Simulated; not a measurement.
# Ru4Nd2, PBE: a self-consistent calculation at fixed positions

Program: an electronic-structure code (development build), plane waves with its own PAW datasets. The cell is a known structure type with other elements put in, at an estimated volume. It was generated, and needn't be a real material.

## Input

Lengths are in Å, energies in eV and positions fractional. Keys for the starting density, mixing and convergence are left out.

```yaml
crystal:
  lattice:
    - [0.0, 3.882339, 3.882339]
    - [3.882339, 0.0, 3.882339]
    - [3.882339, 3.882339, 0.0]
  atoms:
    - { symbol: Ru, position: [0.625, 0.625, 0.625] }
    - { symbol: Ru, position: [0.125, 0.625, 0.625] }
    - { symbol: Ru, position: [0.625, 0.625, 0.125] }
    - { symbol: Ru, position: [0.625, 0.125, 0.625] }
    - { symbol: Nd, position: [0.0, 0.0, 0.0] }
    - { symbol: Nd, position: [0.25, 0.25, 0.25] }
kpoints:
  mp_grid: { grid: [4, 4, 4], shift: [0.0, 0.0, 0.0] }
magnetization:
  spin_polarized: false
scf:
  occupations: { method: gaussian, width: 0.0337 }
  lower_state_search: "off"
hamiltonian:
  pseudopotentials: { kind: paw }
  xc: pbe
basis:
  ecutwfc: 420
```

## Result

- Free energy: -38174.3506 eV per cell, -6362.3918 eV per atom (its zero depends on the PAW datasets)
- Energy extrapolated to zero smearing: -38174.3366 eV per cell
- Valence electrons: 92
- k-points at the start of the run: 8
- Spin: not polarised

Electrons near each atom are the smooth valence density's integral over a sphere (radii in Å: Ru 1.40, Nd 1.40). The spheres may overlap, only waves up to 11 Å⁻¹ are summed, and the values aren't ionic charges.

| Atom | Electrons |
|---|---|
| Ru 1 | 15.07 |
| Ru 2 | 15.07 |
| Ru 3 | 15.07 |
| Ru 4 | 15.07 |
| Nd 5 | 11.59 |
| Nd 6 | 11.59 |

Long-wave Fourier components of the smooth valence density, as its integral over the cell times exp(-iG·r), in electrons:

| h k l | d, Å | Re | Im |
|---|---|---|---|
| 0 0 1 | 4.483 | -8.22 | 8.22 |
| 0 1 0 | 4.483 | -8.22 | 8.22 |
| 1 0 0 | 4.483 | -8.22 | 8.22 |
| 1 1 1 | 4.483 | -8.22 | -8.22 |
| 0 1 -1 | 2.745 | 11.4 | 0.00 |
| 1 0 -1 | 2.745 | 11.4 | 0.00 |
| 1 1 2 | 2.745 | 11.4 | 0.00 |
| 1 2 1 | 2.745 | 11.4 | 0.00 |
| 1 -1 0 | 2.745 | 11.4 | 0.00 |
| 2 1 1 | 2.745 | 11.4 | 0.00 |
| 0 1 2 | 2.341 | 14.8 | 14.8 |
| 0 2 1 | 2.341 | 14.8 | 14.8 |
| 1 0 2 | 2.341 | 14.8 | 14.8 |
| 1 1 -1 | 2.341 | 14.8 | -14.8 |

This state isn't known to be the ground state.
